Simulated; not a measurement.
# Zr2F12Cs4, PBE: a self-consistent calculation at fixed positions

Program: an electronic-structure code (development build), plane waves with its own PAW datasets. The cell is a slab in vacuum. It was generated, and needn't be a real material.

## Input

Lengths are in Å, energies in eV and positions fractional. Keys for the starting density, mixing and convergence are left out.

```yaml
crystal:
  lattice:
    - [5.044436, 0.0, 0.0]
    - [-0.000501, 6.457246, 0.0]
    - [0.0, 0.0, 22.847484]
  atoms:
    - { symbol: Zr, position: [0.996317, 0.116866, 0.058706] }
    - { symbol: Zr, position: [0.003836, 0.623509, 0.303628] }
    - { symbol: F, position: [0.187959, 0.621896, 0.225194] }
    - { symbol: F, position: [0.211697, 0.118098, 0.469401] }
    - { symbol: F, position: [0.194641, 0.361872, 0.097854] }
    - { symbol: F, position: [0.205633, 0.861133, 0.340053] }
    - { symbol: F, position: [0.193512, 0.882575, 0.097906] }
    - { symbol: F, position: [0.19329, 0.373448, 0.341046] }
    - { symbol: F, position: [0.80338, 0.118839, 0.137905] }
    - { symbol: F, position: [0.804899, 0.615865, 0.380695] }
    - { symbol: F, position: [0.794981, 0.363341, 0.019655] }
    - { symbol: F, position: [0.806954, 0.861342, 0.261199] }
    - { symbol: F, position: [0.799092, 0.886473, 0.021237] }
    - { symbol: F, position: [0.801913, 0.380548, 0.264374] }
    - { symbol: Cs, position: [0.698957, 0.617734, 0.139422] }
    - { symbol: Cs, position: [0.701815, 0.108657, 0.385493] }
    - { symbol: Cs, position: [0.302623, 0.135881, 0.222414] }
    - { symbol: Cs, position: [0.30605, 0.619858, 0.465791] }
kpoints:
  mp_grid: { grid: [4, 3, 1], shift: [0.0, 0.0, 0.0] }
magnetization:
  spin_polarized: false
scf:
  occupations: { method: fermi_dirac }
  lower_state_search: "off"
hamiltonian:
  pseudopotentials: { kind: paw }
  xc: pbe
basis:
  ecutwfc: 420
```

## Result

- Free energy: -40775.8174 eV per cell, -2265.3232 eV per atom (its zero depends on the PAW datasets)
- Energy extrapolated to zero smearing: -40775.8174 eV per cell
- Valence electrons: 144
- k-points at the start of the run: 7
- Spin: not polarised

Electrons near each atom are the smooth valence density's integral over a sphere (radii in Å: Zr 1.40, F 0.96, Cs 1.40). The spheres may overlap, only waves up to 11 Å⁻¹ are summed, and the values aren't ionic charges.

| Atom | Electrons |
|---|---|
| Zr 1 | 10.20 |
| Zr 2 | 10.36 |
| F 3 | 6.72 |
| F 4 | 6.63 |
| F 5 | 6.69 |
| F 6 | 6.72 |
| F 7 | 6.70 |
| F 8 | 6.71 |
| F 9 | 6.68 |
| F 10 | 6.72 |
| F 11 | 6.66 |
| F 12 | 6.70 |
| F 13 | 6.69 |
| F 14 | 6.71 |
| Cs 15 | 6.70 |
| Cs 16 | 6.69 |
| Cs 17 | 6.70 |
| Cs 18 | 6.67 |

Long-wave Fourier components of the smooth valence density, as its integral over the cell times exp(-iG·r), in electrons:

| h k l | d, Å | Re | Im |
|---|---|---|---|
| 0 0 1 | 22.848 | 9.31 | -92.3 |
| 0 0 2 | 11.424 | -3.37 | -0.98 |
| 0 0 3 | 7.616 | 16.6 | -24.8 |
| 0 1 0 | 6.457 | 0.50 | -0.44 |
| 0 1 1 | 6.214 | 14.0 | -4.48 |
| 0 1 -1 | 6.214 | 5.11 | -14.2 |
| 0 0 4 | 5.712 | 2.44 | -22.8 |
| 0 1 2 | 5.621 | 3.10 | -22.1 |
| 0 1 -2 | 5.621 | 22.9 | -1.30 |
| 1 0 0 | 5.044 | 35.1 | 0.08 |
| 1 0 1 | 4.926 | 9.43 | -5.97 |
| 1 0 -1 | 4.926 | 11.1 | 40.3 |
| 0 1 3 | 4.925 | -14.4 | -7.29 |
| 0 1 -3 | 4.925 | 5.52 | 15.8 |

This state isn't known to be the ground state.
